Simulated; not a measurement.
# SrTe, a composed functional: a self-consistent calculation at fixed positions

Program: an electronic-structure code (development build), plane waves with its own PAW datasets. The cell is a known structure type with other elements put in, then strained and with its atoms displaced. It was generated, and needn't be a real material.

## Input

Lengths are in Å, energies in eV and positions fractional. Keys for the starting density, mixing and convergence are left out.

```yaml
crystal:
  lattice:
    - [-0.079591, 3.328921, 3.516037]
    - [3.304034, -0.127504, 3.56395]
    - [3.292364, 3.365163, -0.115833]
  atoms:
    - { symbol: Sr, position: [0.006484, 0.985404, 0.023857] }
    - { symbol: Te, position: [0.482447, 0.55222, 0.46932] }
kpoints:
  mp_grid: { grid: [5, 5, 5], shift: [0.0, 0.0, 0.0] }
magnetization:
  spin_polarized: false
scf:
  occupations: { method: cold, width: 0.1362 }
  lower_state_search: "off"
hamiltonian:
  pseudopotentials: { kind: paw }
  xc:
    exchange: { pbe: { weight: 1.0, kappa: 0.511, mu: 0.1987 } }
    correlation: lda
basis:
  ecutwfc: 420
```

## Result

- Free energy: -10585.4070 eV per cell, -5292.7035 eV per atom (its zero depends on the PAW datasets)
- Energy extrapolated to zero smearing: -10585.4070 eV per cell
- Valence electrons: 26
- k-points at the start of the run: 63
- Spin: not polarised

Electrons near each atom are the smooth valence density's integral over a sphere (radii in Å: Sr 1.40, Te 1.40). The spheres may overlap, only waves up to 11 Å⁻¹ are summed, and the values aren't ionic charges.

| Atom | Electrons |
|---|---|
| Sr 1 | 7.98 |
| Te 2 | 14.25 |

Long-wave Fourier components of the smooth valence density, as its integral over the cell times exp(-iG·r), in electrons:

| h k l | d, Å | Re | Im |
|---|---|---|---|
| 0 1 0 | 4.047 | -5.09 | 4.40 |
| 0 0 1 | 4.023 | -5.53 | -3.19 |
| 1 0 0 | 3.978 | -5.59 | -1.54 |
| 1 1 1 | 3.853 | -5.58 | -0.30 |
| 1 1 0 | 3.594 | 16.3 | -2.09 |
| 1 0 1 | 3.407 | 15.2 | 2.15 |
| 0 1 1 | 3.337 | 15.4 | -1.70 |
| 0 1 -1 | 2.533 | 10.5 | -3.06 |
| 1 0 -1 | 2.471 | 11.2 | -0.24 |
| 1 2 1 | 2.421 | 10.5 | -2.63 |
| 1 -1 0 | 2.418 | 10.2 | 2.74 |
| 2 1 1 | 2.417 | 10.9 | 0.17 |
| 1 1 2 | 2.352 | 10.3 | 0.41 |
| 1 1 -1 | 2.177 | -3.25 | 3.21 |

This state isn't known to be the ground state.
